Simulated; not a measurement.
# GeAg2S4Ba, PBE: a self-consistent calculation at fixed positions

Program: an electronic-structure code (development build), plane waves with its own PAW datasets. The cell is disordered. It was generated, and needn't be a real material.

## Input

Lengths are in Å, energies in eV and positions fractional. Keys for the starting density, mixing and convergence are left out.

```yaml
crystal:
  lattice:
    - [6.432061, -0.414624, 0.230499]
    - [0.333184, 5.547773, -0.436956]
    - [-0.111712, 0.638641, 5.603681]
  atoms:
    - { symbol: Ge, position: [0.639259, 0.793947, 0.206893] }
    - { symbol: Ag, position: [0.173243, 0.078248, 0.403662] }
    - { symbol: Ag, position: [0.315927, 0.674887, 0.870193] }
    - { symbol: S, position: [0.154636, 0.201609, 0.911862] }
    - { symbol: S, position: [0.22444, 0.579935, 0.394875] }
    - { symbol: S, position: [0.890762, 0.418896, 0.218786] }
    - { symbol: S, position: [0.502582, 0.340912, 0.187975] }
    - { symbol: Ba, position: [0.685628, 0.127689, 0.694673] }
kpoints:
  mp_grid: { grid: [3, 3, 3], shift: [0.5, 0.5, 0.5] }
magnetization:
  spin_polarized: false
scf:
  occupations: { method: fermi_dirac }
  lower_state_search: "off"
hamiltonian:
  pseudopotentials: { kind: paw }
  xc: pbe
basis:
  ecutwfc: 420
```

## Result

- Free energy: -29033.5457 eV per cell, -3629.1932 eV per atom (its zero depends on the PAW datasets)
- Energy extrapolated to zero smearing: -29033.4616 eV per cell
- Valence electrons: 86
- k-points at the start of the run: 14
- Spin: not polarised

Electrons near each atom are the smooth valence density's integral over a sphere (radii in Å: Ge 1.40, Ag 1.40, S 1.32, Ba 1.40). The spheres may overlap, only waves up to 11 Å⁻¹ are summed, and the values aren't ionic charges.

| Atom | Electrons |
|---|---|
| Ge 1 | 12.54 |
| Ag 2 | 17.87 |
| Ag 3 | 17.85 |
| S 4 | 5.11 |
| S 5 | 5.11 |
| S 6 | 5.11 |
| S 7 | 5.19 |
| Ba 8 | 7.33 |

Long-wave Fourier components of the smooth valence density, as the integral over the cell of the density times exp(-iG·r), in electrons:

| h k l | d, Å | Re | Im |
|---|---|---|---|
| 1 0 0 | 6.449 | -7.48 | -20.3 |
| 0 0 1 | 5.638 | 1.72 | -12.0 |
| 0 1 0 | 5.572 | 5.91 | 5.24 |
| 1 0 1 | 4.263 | -2.70 | 0.82 |
| 1 -1 0 | 4.232 | 3.69 | 14.7 |
| 1 0 -1 | 4.226 | -18.8 | 5.00 |
| 1 1 0 | 4.201 | 6.52 | -13.8 |
| 0 1 1 | 4.031 | -15.3 | 8.73 |
| 0 1 -1 | 3.898 | -11.9 | 17.2 |
| 1 1 1 | 3.420 | -8.95 | 23.7 |
| 1 -1 -1 | 3.417 | -0.73 | 30.8 |
| 1 -1 1 | 3.353 | -15.6 | -4.57 |
| 1 1 -1 | 3.319 | 17.5 | -12.8 |
| 2 0 0 | 3.225 | -21.2 | -14.7 |

This state isn't known to be the ground state.
